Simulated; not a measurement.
# Br4Bi2Ag2, PBE: a self-consistent calculation at fixed positions

Program: an electronic-structure code (development build), plane waves with its own PAW datasets. The cell is a known structure type with other elements put in, at an estimated volume, with no exact symmetry. It was generated, and needn't be a real material.

## Input

Lengths are in Å, energies in eV and positions fractional. Keys for the starting density, mixing and convergence are left out.

```yaml
crystal:
  lattice:
    - [-3.93721968, 3.9378662, 3.61618262]
    - [3.93701283, -3.93802709, 3.61613165]
    - [3.93689392, 3.93770132, -3.61635749]
  atoms:
    - { symbol: Br, position: [0.680552, 0.181126, 0.856894] }
    - { symbol: Br, position: [0.18152, 0.314797, 0.508866] }
    - { symbol: Br, position: [0.316782, 0.819043, 0.138385] }
    - { symbol: Br, position: [0.804291, 0.680547, 0.503307] }
    - { symbol: Bi, position: [0.253109, 0.252457, 0.005662] }
    - { symbol: Bi, position: [0.762499, 0.756353, 0.98955] }
    - { symbol: Ag, position: [0.249456, 0.745663, 0.502102] }
    - { symbol: Ag, position: [0.753745, 0.252788, 0.505785] }
kpoints:
  mp_grid: { grid: [4, 4, 3], shift: [0.5, 0.5, 0.0] }
magnetization:
  spin_polarized: false
scf:
  occupations: { method: fermi_dirac }
  lower_state_search: "off"
hamiltonian:
  pseudopotentials: { kind: paw }
  xc: pbe
basis:
  ecutwfc: 420
```

## Result

- Free energy: -51107.6200 eV per cell, -6388.4525 eV per atom (its zero depends on the PAW datasets)
- Energy extrapolated to zero smearing: -51107.5345 eV per cell
- Valence electrons: 96
- k-points at the start of the run: 24
- Spin: not polarised

Electrons near each atom are the smooth valence density's integral over a sphere (radii in Å: Br 1.40, Bi 1.40, Ag 1.40). The spheres may overlap, only waves up to 11 Å⁻¹ are summed, and the values aren't ionic charges.

| Atom | Electrons |
|---|---|
| Br 1 | 6.04 |
| Br 2 | 6.03 |
| Br 3 | 6.02 |
| Br 4 | 6.02 |
| Bi 5 | 12.58 |
| Bi 6 | 12.58 |
| Ag 7 | 17.91 |
| Ag 8 | 17.95 |

Long-wave Fourier components of the smooth valence density, as its integral over the cell times exp(-iG·r), in electrons:

| h k l | d, Å | Re | Im |
|---|---|---|---|
| 1 -1 0 | 5.569 | -12.6 | 0.12 |
| 0 0 1 | 5.568 | -13.2 | 1.70 |
| 0 1 -1 | 5.327 | 1.38 | 0.24 |
| 1 0 0 | 5.327 | 0.73 | 0.10 |
| 1 0 -1 | 5.327 | 2.36 | -0.50 |
| 0 1 0 | 5.326 | -0.33 | -0.08 |
| 1 -1 1 | 3.938 | 38.3 | -1.38 |
| 1 -1 -1 | 3.937 | 38.5 | -0.78 |
| 1 1 -1 | 3.616 | -31.5 | 1.82 |
| 1 -2 1 | 3.167 | 8.76 | -0.01 |
| 2 -1 0 | 3.167 | 8.99 | 0.42 |
| 0 1 -2 | 3.166 | -6.47 | -0.14 |
| 1 0 1 | 3.166 | -9.24 | -0.13 |
| 2 -1 -1 | 3.166 | -7.13 | -0.79 |

This state isn't known to be the ground state.
